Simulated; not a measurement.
# Bi4SrRe4, a composed functional: a self-consistent calculation at fixed positions

Program: an electronic-structure code (development build), plane waves with its own PAW datasets. The cell is a crystal's, with a point defect. It was generated, and needn't be a real material.

## Input

Lengths are in Å, energies in eV and positions fractional. Keys for the starting density, mixing and convergence are left out.

```yaml
crystal:
  lattice:
    - [-0.011087, 8.83933, 0.007488]
    - [4.38897, -0.005544, -0.005174]
    - [2.198204, 2.202364, -5.545431]
  atoms:
    - { symbol: Bi, position: [0.186815, 0.405248, 0.229266] }
    - { symbol: Bi, position: [0.680604, 0.372845, 0.235769] }
    - { symbol: Bi, position: [0.297911, 0.636362, 0.757605] }
    - { symbol: Bi, position: [0.812916, 0.60533, 0.775158] }
    - { symbol: Sr, position: [0.989357, 0.974661, 0.007366] }
    - { symbol: Re, position: [0.383498, 0.260619, 0.520046] }
    - { symbol: Re, position: [0.869406, 0.251544, 0.479537] }
    - { symbol: Re, position: [0.123817, 0.760673, 0.480362] }
    - { symbol: Re, position: [0.632793, 0.774163, 0.474681] }
kpoints:
  mp_grid: { grid: [3, 5, 3], shift: [0.5, 0.0, 0.0] }
magnetization:
  spin_polarized: false
scf:
  occupations: { method: gaussian, width: 0.0218 }
  lower_state_search: "off"
hamiltonian:
  pseudopotentials: { kind: paw }
  xc: { exchange: { slater: 0.24, b88: 0.76 }, correlation: pbe }
basis:
  ecutwfc: 420
```

## Result

- Free energy: -96090.5308 eV per cell, -10676.7256 eV per atom (its zero depends on the PAW datasets)
- Energy extrapolated to zero smearing: -96090.5285 eV per cell
- Valence electrons: 130
- k-points at the start of the run: 23
- Spin: not polarised

Electrons near each atom are the smooth valence density's integral over a sphere (radii in Å: Bi 1.40, Sr 1.40, Re 1.40). The spheres may overlap, only waves up to 11 Å⁻¹ are summed, and the values aren't ionic charges.

| Atom | Electrons |
|---|---|
| Bi 1 | 13.35 |
| Bi 2 | 13.53 |
| Bi 3 | 13.38 |
| Bi 4 | 13.29 |
| Sr 5 | 8.16 |
| Re 6 | 13.73 |
| Re 7 | 13.68 |
| Re 8 | 13.76 |
| Re 9 | 13.68 |

Long-wave Fourier components of the smooth valence density, as its integral over the cell times exp(-iG·r), in electrons:

| h k l | d, Å | Re | Im |
|---|---|---|---|
| 1 0 0 | 8.216 | 9.15 | 1.33 |
| 1 0 1 | 5.666 | 11.6 | -0.91 |
| 0 0 1 | 5.545 | -36.7 | -3.93 |
| 2 0 0 | 4.108 | -23.8 | -1.24 |
| 2 0 1 | 4.103 | -27.5 | -1.16 |
| 0 1 1 | 4.084 | -22.6 | 1.25 |
| 0 1 0 | 4.078 | -22.7 | 1.84 |
| 1 0 -1 | 3.967 | 4.19 | 0.81 |
| 1 -1 0 | 3.873 | 1.24 | -1.33 |
| 1 1 1 | 3.868 | 5.32 | -3.21 |
| 1 -1 -1 | 3.478 | 2.61 | -1.36 |
| 1 1 0 | 3.466 | 6.76 | 4.44 |
| 2 -1 0 | 3.118 | 2.98 | 1.62 |
| 2 1 1 | 3.110 | 3.73 | 3.61 |

This state isn't known to be the ground state.
